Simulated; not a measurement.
# Ca2Ti2La2O10, r2SCAN: a self-consistent calculation at fixed positions

Program: an electronic-structure code (development build), plane waves with its own PAW datasets. The cell is disordered. It was generated, and needn't be a real material.

## Input

Lengths are in Å, energies in eV and positions fractional. Keys for the starting density, mixing and convergence are left out.

```yaml
crystal:
  lattice:
    - [7.037318, -1.245363, 0.646815]
    - [-1.096113, 6.044681, 0.562751]
    - [1.154521, 0.430901, 5.998607]
  atoms:
    - { symbol: Ca, position: [0.645276, 0.513534, 0.860307] }
    - { symbol: Ca, position: [0.207518, 0.363035, 0.25728] }
    - { symbol: Ti, position: [0.288813, 0.539937, 0.702642] }
    - { symbol: Ti, position: [0.855052, 0.55174, 0.230436] }
    - { symbol: La, position: [0.649803, 0.04222, 0.657247] }
    - { symbol: La, position: [0.110408, 0.947032, 0.711201] }
    - { symbol: O, position: [0.567443, 0.016824, 0.242257] }
    - { symbol: O, position: [0.142536, 0.682254, 0.413117] }
    - { symbol: O, position: [0.023369, 0.973555, 0.181048] }
    - { symbol: O, position: [0.539379, 0.600834, 0.350926] }
    - { symbol: O, position: [0.475475, 0.747599, 0.062826] }
    - { symbol: O, position: [0.741456, 0.883326, 0.016674] }
    - { symbol: O, position: [0.039589, 0.216594, 0.983396] }
    - { symbol: O, position: [0.344512, 0.082775, 0.973952] }
    - { symbol: O, position: [0.752124, 0.864292, 0.297845] }
    - { symbol: O, position: [0.82709, 0.169039, 0.210458] }
kpoints:
  mp_grid: { grid: [3, 3, 3], shift: [0.5, 0.0, 0.0] }
magnetization:
  spin_polarized: false
scf:
  occupations: { method: fermi_dirac }
  lower_state_search: "off"
hamiltonian:
  pseudopotentials: { kind: paw }
  xc: r2scan
basis:
  ecutwfc: 500
```

## Result

- Free energy: -26843.4820 eV per cell, -1677.7176 eV per atom (its zero depends on the PAW datasets)
- Energy extrapolated to zero smearing: -26843.2959 eV per cell
- Valence electrons: 126
- k-points at the start of the run: 14
- Spin: not polarised

Electrons near each atom are the smooth valence density's integral over a sphere (radii in Å: Ca 1.40, Ti 1.40, La 1.40, O 0.95). The spheres may overlap, only waves up to 11 Å⁻¹ are summed, and the values aren't ionic charges.

| Atom | Electrons |
|---|---|
| Ca 1 | 8.53 |
| Ca 2 | 8.54 |
| Ti 3 | 10.58 |
| Ti 4 | 10.52 |
| La 5 | 8.24 |
| La 6 | 8.22 |
| O 7 | 5.40 |
| O 8 | 5.48 |
| O 9 | 5.47 |
| O 10 | 5.52 |
| O 11 | 5.45 |
| O 12 | 5.50 |
| O 13 | 5.56 |
| O 14 | 5.47 |
| O 15 | 5.53 |
| O 16 | 5.57 |

Long-wave Fourier components of the smooth valence density, as its integral over the cell times exp(-iG·r), in electrons:

| h k l | d, Å | Re | Im |
|---|---|---|---|
| 1 0 0 | 6.394 | -0.08 | 5.43 |
| 0 0 1 | 5.748 | 12.8 | -17.6 |
| 0 1 0 | 5.649 | 2.98 | 9.97 |
| 1 -1 0 | 5.385 | 9.76 | 17.3 |
| 1 0 1 | 5.192 | 14.3 | -2.97 |
| 0 1 1 | 4.603 | 10.1 | -6.29 |
| 1 -1 1 | 4.032 | 15.7 | -0.48 |
| 1 -1 -1 | 3.835 | 4.37 | -0.65 |
| 1 0 -1 | 3.717 | -14.7 | 14.3 |
| 1 1 1 | 3.643 | -9.26 | -2.69 |
| 0 1 -1 | 3.627 | 6.29 | -4.96 |
| 1 1 0 | 3.601 | -2.30 | 1.11 |
| 2 -1 0 | 3.399 | 6.32 | -9.14 |
| 2 0 1 | 3.282 | 13.0 | 3.38 |

This state isn't known to be the ground state.
